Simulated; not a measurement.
# Os4Te8, r2SCAN: a self-consistent calculation at fixed positions

Program: an electronic-structure code (development build), plane waves with its own PAW datasets. The cell is strained, with displaced atoms. It was generated, and needn't be a real material.

## Input

Lengths are in Å, energies in eV and positions fractional. Keys for the starting density, mixing and convergence are left out.

```yaml
crystal:
  lattice:
    - [6.317047, -0.02961, 0.02487]
    - [-0.02961, 6.30551, -0.009548]
    - [0.02487, -0.009548, 6.330083]
  atoms:
    - { symbol: Os, position: [0.98728, 0.983605, 0.999635] }
    - { symbol: Os, position: [0.476635, 0.981256, 0.480897] }
    - { symbol: Os, position: [0.566871, 0.498519, 0.009592] }
    - { symbol: Os, position: [0.020856, 0.474005, 0.490041] }
    - { symbol: Te, position: [0.37993, 0.404323, 0.363911] }
    - { symbol: Te, position: [0.132871, 0.624038, 0.881507] }
    - { symbol: Te, position: [0.895219, 0.148547, 0.625914] }
    - { symbol: Te, position: [0.609194, 0.888607, 0.153898] }
    - { symbol: Te, position: [0.574817, 0.581376, 0.586074] }
    - { symbol: Te, position: [0.905568, 0.375452, 0.139593] }
    - { symbol: Te, position: [0.111438, 0.865753, 0.371258] }
    - { symbol: Te, position: [0.363364, 0.127523, 0.901741] }
kpoints:
  mp_grid: { grid: [3, 3, 3], shift: [0.5, 0.0, 0.5] }
magnetization:
  spin_polarized: false
scf:
  occupations: { method: fermi_dirac }
  lower_state_search: "off"
hamiltonian:
  pseudopotentials: { kind: paw }
  xc: r2scan
basis:
  ecutwfc: 500
```

## Result

- Free energy: -101541.7371 eV per cell, -8461.8114 eV per atom (its zero depends on the PAW datasets)
- Energy extrapolated to zero smearing: -101541.7252 eV per cell
- Valence electrons: 192
- k-points at the start of the run: 14
- Spin: not polarised

Electrons near each atom are the smooth valence density's integral over a sphere (radii in Å: Os 1.40, Te 1.40). The spheres may overlap, only waves up to 11 Å⁻¹ are summed, and the values aren't ionic charges.

| Atom | Electrons |
|---|---|
| Os 1 | 15.15 |
| Os 2 | 15.16 |
| Os 3 | 15.09 |
| Os 4 | 15.44 |
| Te 5 | 14.81 |
| Te 6 | 14.29 |
| Te 7 | 14.40 |
| Te 8 | 14.54 |
| Te 9 | 14.64 |
| Te 10 | 14.55 |
| Te 11 | 14.40 |
| Te 12 | 14.28 |

Long-wave Fourier components of the smooth valence density, as its integral over the cell times exp(-iG·r), in electrons:

| h k l | d, Å | Re | Im |
|---|---|---|---|
| 0 0 1 | 6.330 | -1.91 | -11.5 |
| 1 0 0 | 6.317 | 1.34 | -4.88 |
| 0 1 0 | 6.305 | -5.36 | -2.18 |
| 1 0 1 | 4.489 | 6.43 | 8.53 |
| 1 -1 0 | 4.484 | -1.58 | 2.93 |
| 0 1 -1 | 4.474 | 0.82 | 0.39 |
| 0 1 1 | 4.461 | 9.65 | -0.63 |
| 1 0 -1 | 4.454 | 0.57 | 1.39 |
| 1 1 0 | 4.442 | 6.09 | -6.77 |
| 1 -1 1 | 3.672 | 12.0 | -8.78 |
| 1 -1 -1 | 3.646 | 8.94 | -11.9 |
| 1 1 1 | 3.642 | 4.33 | 10.1 |
| 1 1 -1 | 3.630 | 4.62 | -3.73 |
| 0 0 2 | 3.165 | 39.8 | 3.75 |

This state isn't known to be the ground state.
